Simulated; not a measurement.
# TbRu3B2, PBE: a self-consistent calculation at fixed positions

Program: an electronic-structure code (development build), plane waves with its own PAW datasets. The cell is a slab in vacuum. It was generated, and needn't be a real material.

## Input

Lengths are in Å, energies in eV and positions fractional. Keys for the starting density, mixing and convergence are left out.

```yaml
crystal:
  lattice:
    - [2.970393, 0.0, 0.0]
    - [-0.018427, 5.445285, 0.0]
    - [0.0, 0.0, 13.036154]
  atoms:
    - { symbol: Tb, position: [0.048553, 0.774242, 0.171372] }
    - { symbol: Ru, position: [0.48456, 0.305539, 0.150155] }
    - { symbol: Ru, position: [0.519059, 0.988776, 0.32185] }
    - { symbol: Ru, position: [0.493773, 0.558266, 0.335135] }
    - { symbol: B, position: [0.023676, 0.295418, 0.030287] }
    - { symbol: B, position: [0.98206, 0.258333, 0.291344] }
kpoints:
  mp_grid: { grid: [6, 4, 1], shift: [0.5, 0.0, 0.0] }
magnetization:
  spin_polarized: false
scf:
  occupations: { method: fermi_dirac }
  lower_state_search: "off"
hamiltonian:
  pseudopotentials: { kind: paw }
  xc: pbe
basis:
  ecutwfc: 420
```

## Result

- Free energy: -27882.3927 eV per cell, -4647.0655 eV per atom (its zero depends on the PAW datasets)
- Energy extrapolated to zero smearing: -27881.9872 eV per cell
- Valence electrons: 73
- k-points at the start of the run: 12
- Spin: not polarised

Electrons near each atom are the smooth valence density's integral over a sphere (radii in Å: Tb 1.40, Ru 1.40, B 1.15). The spheres may overlap, only waves up to 11 Å⁻¹ are summed, and the values aren't ionic charges.

| Atom | Electrons |
|---|---|
| Tb 1 | 17.18 |
| Ru 2 | 15.30 |
| Ru 3 | 15.45 |
| Ru 4 | 15.23 |
| B 5 | 2.40 |
| B 6 | 2.98 |

Long-wave Fourier components of the smooth valence density, as its integral over the cell times exp(-iG·r), in electrons:

| h k l | d, Å | Re | Im |
|---|---|---|---|
| 0 0 1 | 13.036 | 5.19 | -59.4 |
| 0 0 2 | 6.518 | -29.3 | -3.55 |
| 0 1 0 | 5.445 | -2.14 | 4.16 |
| 0 1 1 | 5.025 | 4.11 | -3.81 |
| 0 1 -1 | 5.025 | -7.38 | -4.97 |
| 0 0 3 | 4.345 | 1.22 | 0.34 |
| 0 1 2 | 4.179 | -5.70 | -5.09 |
| 0 1 -2 | 4.179 | 0.92 | -8.90 |
| 0 1 3 | 3.397 | -2.61 | 3.35 |
| 0 1 -3 | 3.397 | 5.69 | -4.97 |
| 0 0 4 | 3.259 | -19.2 | -3.74 |
| 1 0 0 | 2.970 | -15.0 | -3.66 |
| 1 0 1 | 2.896 | 6.04 | 10.2 |
| 1 0 -1 | 2.896 | 11.9 | -15.5 |

This state isn't known to be the ground state.
